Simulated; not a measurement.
# Co2Ga2, PBE: a self-consistent calculation at fixed positions

Program: an electronic-structure code (development build), plane waves with its own PAW datasets. The cell is a known structure type with other elements put in, at an estimated volume. It was generated, and needn't be a real material.

## Input

Lengths are in Å, energies in eV and positions fractional. Keys for the starting density, mixing and convergence are left out.

```yaml
crystal:
  lattice:
    - [3.362838, 0.0, 0.0]
    - [1.681419, -4.614074, 0.0]
    - [0.0, 0.0, -3.789893]
  atoms:
    - { symbol: Co, position: [0.4295, 0.141, 0.75] }
    - { symbol: Co, position: [0.5705, 0.859, 0.25] }
    - { symbol: Ga, position: [0.1402, 0.7196, 0.75] }
    - { symbol: Ga, position: [0.8598, 0.2804, 0.25] }
kpoints:
  mp_grid: { grid: [6, 4, 5], shift: [0.5, 0.0, 0.5] }
magnetization:
  spin_polarized: false
scf:
  occupations: { method: cold, width: 0.2741 }
  lower_state_search: "off"
hamiltonian:
  pseudopotentials: { kind: paw }
  xc: pbe
basis:
  ecutwfc: 420
```

## Result

- Free energy: -17817.9057 eV per cell, -4454.4764 eV per atom (its zero depends on the PAW datasets)
- Energy extrapolated to zero smearing: -17817.9237 eV per cell
- Valence electrons: 60
- k-points at the start of the run: 36
- Spin: not polarised

Electrons near each atom are the smooth valence density's integral over a sphere (radii in Å: Co 1.39, Ga 1.40). The spheres may overlap, only waves up to 11 Å⁻¹ are summed, and the values aren't ionic charges.

| Atom | Electrons |
|---|---|
| Co 1 | 16.89 |
| Co 2 | 16.89 |
| Ga 3 | 12.12 |
| Ga 4 | 12.12 |

Long-wave Fourier components of the smooth valence density, as its integral over the cell times exp(-iG·r), in electrons:

| h k l | d, Å | Re | Im |
|---|---|---|---|
| 0 1 0 | 4.614 | 14.6 | 0.00 |
| 1 0 0 | 3.160 | -11.5 | 0.00 |
| 1 1 0 | 3.160 | -11.5 | 0.00 |
| 0 1 1 | 2.929 | 1.72 | 0.00 |
| 0 1 -1 | 2.929 | -1.72 | 0.00 |
| 1 0 1 | 2.427 | 21.7 | 0.00 |
| 1 0 -1 | 2.427 | -21.7 | 0.00 |
| 1 1 1 | 2.427 | -21.7 | 0.00 |
| 1 1 -1 | 2.427 | 21.7 | 0.00 |
| 0 2 0 | 2.307 | -18.4 | 0.00 |
| 1 2 0 | 2.270 | -18.5 | 0.00 |
| 1 -1 0 | 2.270 | -18.5 | 0.00 |
| 0 2 1 | 1.971 | 23.5 | 0.00 |
| 0 2 -1 | 1.971 | -23.5 | 0.00 |

This state isn't known to be the ground state.
